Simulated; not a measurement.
# Ge2Te2Zr2, a composed functional: a self-consistent calculation at fixed positions

Program: an electronic-structure code (development build), plane waves with its own PAW datasets. The cell is disordered. It was generated, and needn't be a real material.

## Input

Lengths are in Å, energies in eV and positions fractional. Keys for the starting density, mixing and convergence are left out.

```yaml
crystal:
  lattice:
    - [5.847356, -0.847954, 0.388986]
    - [-1.291469, 5.769644, 0.158516]
    - [-0.074153, -0.394814, 3.978666]
  atoms:
    - { symbol: Ge, position: [0.34944, 0.009307, 0.55144] }
    - { symbol: Ge, position: [0.754914, 0.487619, 0.545211] }
    - { symbol: Te, position: [0.493236, 0.812657, 0.028483] }
    - { symbol: Te, position: [0.803119, 0.071915, 0.578445] }
    - { symbol: Zr, position: [0.267809, 0.446913, 0.506915] }
    - { symbol: Zr, position: [0.997016, 0.821091, 0.055341] }
kpoints:
  mp_grid: { grid: [3, 3, 5], shift: [0.5, 0.5, 0.5] }
magnetization:
  spin_polarized: false
scf:
  occupations: { method: fermi_dirac }
  lower_state_search: "off"
hamiltonian:
  pseudopotentials: { kind: paw }
  xc:
    exchange: { pbe: { weight: 1.0, kappa: 0.95, mu: 0.2504 } }
    correlation: pbe
basis:
  ecutwfc: 420
```

## Result

- Free energy: -31052.7544 eV per cell, -5175.4591 eV per atom (its zero depends on the PAW datasets)
- Energy extrapolated to zero smearing: -31052.6724 eV per cell
- Valence electrons: 84
- k-points at the start of the run: 23
- Spin: not polarised

Electrons near each atom are the smooth valence density's integral over a sphere (radii in Å: Ge 1.40, Te 1.40, Zr 1.40). The spheres may overlap, only waves up to 11 Å⁻¹ are summed, and the values aren't ionic charges.

| Atom | Electrons |
|---|---|
| Ge 1 | 13.26 |
| Ge 2 | 13.02 |
| Te 3 | 14.53 |
| Te 4 | 14.48 |
| Zr 5 | 10.02 |
| Zr 6 | 10.11 |

Long-wave Fourier components of the smooth valence density, as its integral over the cell times exp(-iG·r), in electrons:

| h k l | d, Å | Re | Im |
|---|---|---|---|
| 1 0 0 | 5.534 | -7.32 | 5.15 |
| 0 1 0 | 5.526 | 12.2 | 10.2 |
| 1 -1 0 | 4.854 | -6.65 | 2.21 |
| 0 0 1 | 3.987 | -20.5 | 7.71 |
| 1 1 0 | 3.365 | -0.94 | -8.15 |
| 0 1 -1 | 3.308 | -1.53 | 19.3 |
| 1 0 1 | 3.299 | -5.13 | -4.86 |
| 1 -1 1 | 3.204 | 3.22 | 4.04 |
| 1 0 -1 | 3.174 | 3.72 | -3.43 |
| 0 1 1 | 3.163 | 10.5 | 23.9 |
| 1 -1 -1 | 2.971 | 2.49 | 9.38 |
| 2 -1 0 | 2.918 | 8.60 | -6.69 |
| 1 -2 0 | 2.915 | -9.02 | 7.02 |
| 2 0 0 | 2.767 | -10.0 | 16.9 |

This state isn't known to be the ground state.
